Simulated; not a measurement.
# MnF2N2H4, LDA: a self-consistent calculation at fixed positions

Program: an electronic-structure code (development build), plane waves with its own PAW datasets. The cell is a known structure type with other elements put in, at an estimated volume. It was generated, and needn't be a real material.

## Input

Lengths are in Å, energies in eV and positions fractional. Keys for the starting density, mixing and convergence are left out.

```yaml
crystal:
  lattice:
    - [0.0, 3.12591907, 0.0]
    - [5.14443264, -1.56295953, 0.0]
    - [1.31355393, 0.0, -4.66906765]
  atoms:
    - { symbol: Mn, position: [0.0, 0.0, 0.0], spin: 4.5 }
    - { symbol: F, position: [0.8812, 0.7624, 0.7537], spin: 0.0 }
    - { symbol: F, position: [0.1188, 0.2376, 0.2463], spin: 0.0 }
    - { symbol: "N", position: [0.6067, 0.2134, 0.7706], spin: 0.0 }
    - { symbol: "N", position: [0.3933, 0.7866, 0.2294], spin: 0.0 }
    - { symbol: H, position: [0.61, 0.22, 0.566], spin: 0.0 }
    - { symbol: H, position: [0.39, 0.78, 0.434], spin: 0.0 }
    - { symbol: H, position: [0.701, 0.402, 0.7762], spin: 0.0 }
    - { symbol: H, position: [0.299, 0.598, 0.2238], spin: 0.0 }
kpoints:
  mp_grid: { grid: [6, 4, 4], shift: [0.5, 0.0, 0.5] }
magnetization:
  spin_polarized: true
scf:
  occupations: { method: fermi_dirac }
hamiltonian:
  pseudopotentials: { kind: paw }
  xc: lda
basis:
  ecutwfc: 420
```

## Result

- Free energy: -6241.3618 eV per cell, -693.4846 eV per atom (its zero depends on the PAW datasets)
- Energy extrapolated to zero smearing: -6241.3615 eV per cell
- Valence electrons: 43
- k-points at the start of the run: 48
- Spin: collinear
- Total spin moment of the cell: about 3.0 μB

Electrons near each atom are the smooth valence density's integral over a sphere (radii in Å: Mn 1.40, F 0.96, N 1.02, H 0.66). The spheres may overlap, only waves up to 11 Å⁻¹ are summed, and the values aren't ionic charges. The spin moments are the program's own, from other spheres that don't overlap.

| Atom | Electrons | Spin moment, μB |
|---|---|---|
| Mn 1 | 14.98 | 2.59 |
| F 2 | 6.63 | 0.05 |
| F 3 | 6.63 | 0.05 |
| N 4 | 5.33 | -0.02 |
| N 5 | 5.33 | -0.02 |
| H 6 | 1.00 | 0.00 |
| H 7 | 1.00 | 0.00 |
| H 8 | 1.02 | 0.00 |
| H 9 | 1.02 | 0.00 |

Long-wave Fourier components of the smooth valence density, as its integral over the cell times exp(-iG·r), in electrons:

| h k l | d, Å | Re | Im |
|---|---|---|---|
| 0 1 0 | 4.952 | 14.7 | 0.00 |
| 0 0 1 | 4.669 | 12.7 | 0.00 |
| 0 1 1 | 3.977 | 8.56 | 0.00 |
| 0 1 -1 | 3.014 | 13.1 | 0.00 |
| 1 -1 0 | 2.981 | 11.6 | 0.00 |
| 1 0 0 | 2.981 | 11.6 | 0.00 |
| 1 0 1 | 2.611 | -2.23 | 0.00 |
| 1 -1 -1 | 2.611 | -2.23 | 0.00 |
| 0 2 1 | 2.484 | 9.29 | 0.00 |
| 0 2 0 | 2.476 | -6.32 | 0.00 |
| 1 -1 1 | 2.425 | 19.9 | 0.00 |
| 1 0 -1 | 2.425 | 19.9 | 0.00 |
| 0 1 2 | 2.374 | 7.99 | 0.00 |
| 0 0 2 | 2.334 | -6.06 | 0.00 |

This state isn't known to be the ground state.
